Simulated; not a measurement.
# Pt3Se4Tl2, r2SCAN: a self-consistent calculation at fixed positions

Program: an electronic-structure code (development build), plane waves with its own PAW datasets. The cell is a known structure type with other elements put in, then strained and with its atoms displaced. It was generated, and needn't be a real material.

## Input

Lengths are in Å, energies in eV and positions fractional. Keys for the starting density, mixing and convergence are left out.

```yaml
crystal:
  lattice:
    - [-5.32511, -0.055731, 3.127706]
    - [5.313742, 0.019937, 3.108386]
    - [0.041696, 6.527627, 3.079955]
  atoms:
    - { symbol: Pt, position: [0.014836, 0.984545, 0.987353] }
    - { symbol: Se, position: [0.77756, 0.103067, 0.19419] }
    - { symbol: Se, position: [0.208252, 0.881787, 0.793848] }
    - { symbol: Se, position: [0.912475, 0.275107, 0.790349] }
    - { symbol: Se, position: [0.05628, 0.71346, 0.236658] }
    - { symbol: Pt, position: [0.037631, 0.501026, 0.013288] }
    - { symbol: Pt, position: [0.475679, 0.979195, 0.01203] }
    - { symbol: Tl, position: [0.629557, 0.66845, 0.679444] }
    - { symbol: Tl, position: [0.362625, 0.357018, 0.299256] }
kpoints:
  mp_grid: { grid: [4, 4, 3], shift: [0.5, 0.5, 0.5] }
magnetization:
  spin_polarized: false
scf:
  occupations: { method: fermi_dirac }
  lower_state_search: "off"
hamiltonian:
  pseudopotentials: { kind: paw }
  xc: r2scan
basis:
  ecutwfc: 500
```

## Result

- Free energy: -82436.5422 eV per cell, -9159.6158 eV per atom (its zero depends on the PAW datasets)
- Energy extrapolated to zero smearing: -82436.5328 eV per cell
- Valence electrons: 144
- k-points at the start of the run: 24
- Spin: not polarised

Electrons near each atom are the smooth valence density's integral over a sphere (radii in Å: Pt 1.40, Se 1.40, Tl 1.40). The spheres may overlap, only waves up to 11 Å⁻¹ are summed, and the values aren't ionic charges.

| Atom | Electrons |
|---|---|
| Pt 1 | 17.78 |
| Se 2 | 16.08 |
| Se 3 | 16.38 |
| Se 4 | 15.52 |
| Se 5 | 15.75 |
| Pt 6 | 18.18 |
| Pt 7 | 17.49 |
| Tl 8 | 11.12 |
| Tl 9 | 11.13 |

Long-wave Fourier components of the smooth valence density, as its integral over the cell times exp(-iG·r), in electrons:

| h k l | d, Å | Re | Im |
|---|---|---|---|
| 0 0 1 | 6.545 | 53.7 | -1.89 |
| 1 -1 0 | 5.319 | -24.4 | 1.36 |
| 1 0 0 | 5.013 | 31.5 | -4.77 |
| 0 1 0 | 4.974 | 19.3 | 5.16 |
| 0 1 1 | 4.965 | 18.7 | 2.77 |
| 1 0 1 | 4.952 | 24.7 | -4.68 |
| 1 -1 -1 | 4.157 | -25.9 | 0.48 |
| 1 -1 1 | 4.099 | -26.2 | 3.07 |
| 1 0 -1 | 3.420 | 19.7 | -5.01 |
| 0 1 -1 | 3.391 | 23.3 | -3.06 |
| 0 1 2 | 3.382 | 15.4 | 1.31 |
| 1 0 2 | 3.363 | 12.2 | 1.21 |
| 0 0 2 | 3.272 | -16.0 | -1.07 |
| 1 1 1 | 3.118 | 44.1 | 5.90 |

This state isn't known to be the ground state.
